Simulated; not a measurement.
# Cd2CaPAs, a composed functional: a self-consistent calculation at fixed positions

Program: an electronic-structure code (development build), plane waves with its own PAW datasets. The cell is a crystal's, with a point defect. It was generated, and needn't be a real material.

## Input

Lengths are in Å, energies in eV and positions fractional. Keys for the starting density, mixing and convergence are left out.

```yaml
crystal:
  lattice:
    - [2.144295, 3.702266, 0.002855]
    - [-2.129309, 3.693614, 0.00276]
    - [0.000156, 0.00533, 7.033889]
  atoms:
    - { symbol: Cd, position: [0.401403, 0.288034, 0.628519] }
    - { symbol: Cd, position: [0.635815, 0.663138, 0.39852] }
    - { symbol: Ca, position: [0.061072, 0.985439, 0.061203] }
    - { symbol: P, position: [0.358728, 0.348056, 0.186065] }
    - { symbol: As, position: [0.698121, 0.6587, 0.800476] }
kpoints:
  mp_grid: { grid: [5, 5, 3], shift: [0.5, 0.5, 0.5] }
magnetization:
  spin_polarized: false
scf:
  occupations: { method: fermi_dirac }
  lower_state_search: "off"
hamiltonian:
  pseudopotentials: { kind: paw }
  xc: { exchange: { b88: 0.38, rpbe: 0.62 }, correlation: pbe }
basis:
  ecutwfc: 420
```

## Result

- Free energy: -23978.9953 eV per cell, -4795.7991 eV per atom (its zero depends on the PAW datasets)
- Energy extrapolated to zero smearing: -23978.9941 eV per cell
- Valence electrons: 70
- k-points at the start of the run: 38
- Spin: not polarised

Electrons near each atom are the smooth valence density's integral over a sphere (radii in Å: Cd 1.40, Ca 1.40, P 1.39, As 1.40). The spheres may overlap, only waves up to 11 Å⁻¹ are summed, and the values aren't ionic charges.

| Atom | Electrons |
|---|---|
| Cd 1 | 18.77 |
| Cd 2 | 18.74 |
| Ca 3 | 8.67 |
| P 4 | 4.54 |
| As 5 | 14.08 |

Long-wave Fourier components of the smooth valence density, as its integral over the cell times exp(-iG·r), in electrons:

| h k l | d, Å | Re | Im |
|---|---|---|---|
| 0 0 1 | 7.034 | -13.4 | 8.35 |
| 1 0 0 | 3.707 | -21.6 | 8.87 |
| 1 1 0 | 3.698 | -11.7 | -8.61 |
| 0 1 0 | 3.694 | -12.6 | 6.24 |
| 0 0 2 | 3.517 | -2.51 | -0.33 |
| 1 0 1 | 3.280 | 19.4 | -9.41 |
| 1 0 -1 | 3.278 | 18.8 | 4.34 |
| 1 1 1 | 3.275 | 1.80 | -10.8 |
| 0 1 1 | 3.271 | 18.8 | -2.23 |
| 1 1 -1 | 3.271 | 18.5 | 7.53 |
| 0 1 -1 | 3.269 | 4.24 | 7.00 |
| 1 0 2 | 2.552 | -18.2 | -6.72 |
| 1 1 2 | 2.550 | 33.0 | -5.28 |
| 1 0 -2 | 2.550 | 26.5 | -2.41 |

This state isn't known to be the ground state.
